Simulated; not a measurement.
# Y2Cl2O2, PBE: a self-consistent calculation at fixed positions

Program: an electronic-structure code (development build), plane waves with its own PAW datasets. The cell is a known structure type with other elements put in, at an estimated volume. It was generated, and needn't be a real material.

## Input

Lengths are in Å, energies in eV and positions fractional. Keys for the starting density, mixing and convergence are left out.

```yaml
crystal:
  lattice:
    - [4.196427, 0.0, 0.0]
    - [-2.098213, 3.634214, 0.0]
    - [-2.098213, 1.211405, 6.95905]
  atoms:
    - { symbol: "Y", position: [0.2412, 0.7588, 0.7236] }
    - { symbol: "Y", position: [0.7588, 0.2412, 0.2764] }
    - { symbol: Cl, position: [0.372, 0.628, 0.116] }
    - { symbol: Cl, position: [0.628, 0.372, 0.884] }
    - { symbol: O, position: [0.117, 0.883, 0.351] }
    - { symbol: O, position: [0.883, 0.117, 0.649] }
kpoints:
  mp_grid: { grid: [5, 5, 3], shift: [0.0, 0.0, 0.0] }
magnetization:
  spin_polarized: false
scf:
  occupations: { method: fermi_dirac }
  lower_state_search: "off"
hamiltonian:
  pseudopotentials: { kind: paw }
  xc: pbe
basis:
  ecutwfc: 420
```

## Result

- Free energy: -11001.7060 eV per cell, -1833.6177 eV per atom (its zero depends on the PAW datasets)
- Energy extrapolated to zero smearing: -11001.7060 eV per cell
- Valence electrons: 48
- k-points at the start of the run: 24
- Spin: not polarised

Electrons near each atom are the smooth valence density's integral over a sphere (radii in Å: Y 1.40, Cl 1.28, O 0.95). The spheres may overlap, only waves up to 11 Å⁻¹ are summed, and the values aren't ionic charges.

| Atom | Electrons |
|---|---|
| Y 1 | 8.78 |
| Y 2 | 8.78 |
| Cl 3 | 6.43 |
| Cl 4 | 6.43 |
| O 5 | 5.58 |
| O 6 | 5.58 |

Long-wave Fourier components of the smooth valence density, as its integral over the cell times exp(-iG·r), in electrons:

| h k l | d, Å | Re | Im |
|---|---|---|---|
| 0 0 1 | 6.959 | -0.74 | 0.00 |
| 0 1 0 | 3.580 | 2.18 | 0.00 |
| 1 0 0 | 3.580 | 2.18 | 0.00 |
| 1 -1 -1 | 3.580 | 2.18 | 0.00 |
| 0 0 2 | 3.479 | -13.6 | 0.00 |
| 1 -1 0 | 3.432 | -11.3 | 0.00 |
| 0 1 1 | 3.432 | -11.3 | 0.00 |
| 1 0 -1 | 3.432 | -11.3 | 0.00 |
| 1 0 1 | 2.982 | -5.87 | 0.00 |
| 0 1 -1 | 2.982 | -5.87 | 0.00 |
| 1 -1 -2 | 2.982 | -5.87 | 0.00 |
| 1 -1 1 | 2.741 | -0.84 | 0.00 |
| 0 1 2 | 2.741 | -0.84 | 0.00 |
| 1 0 -2 | 2.741 | -0.84 | 0.00 |

This state isn't known to be the ground state.
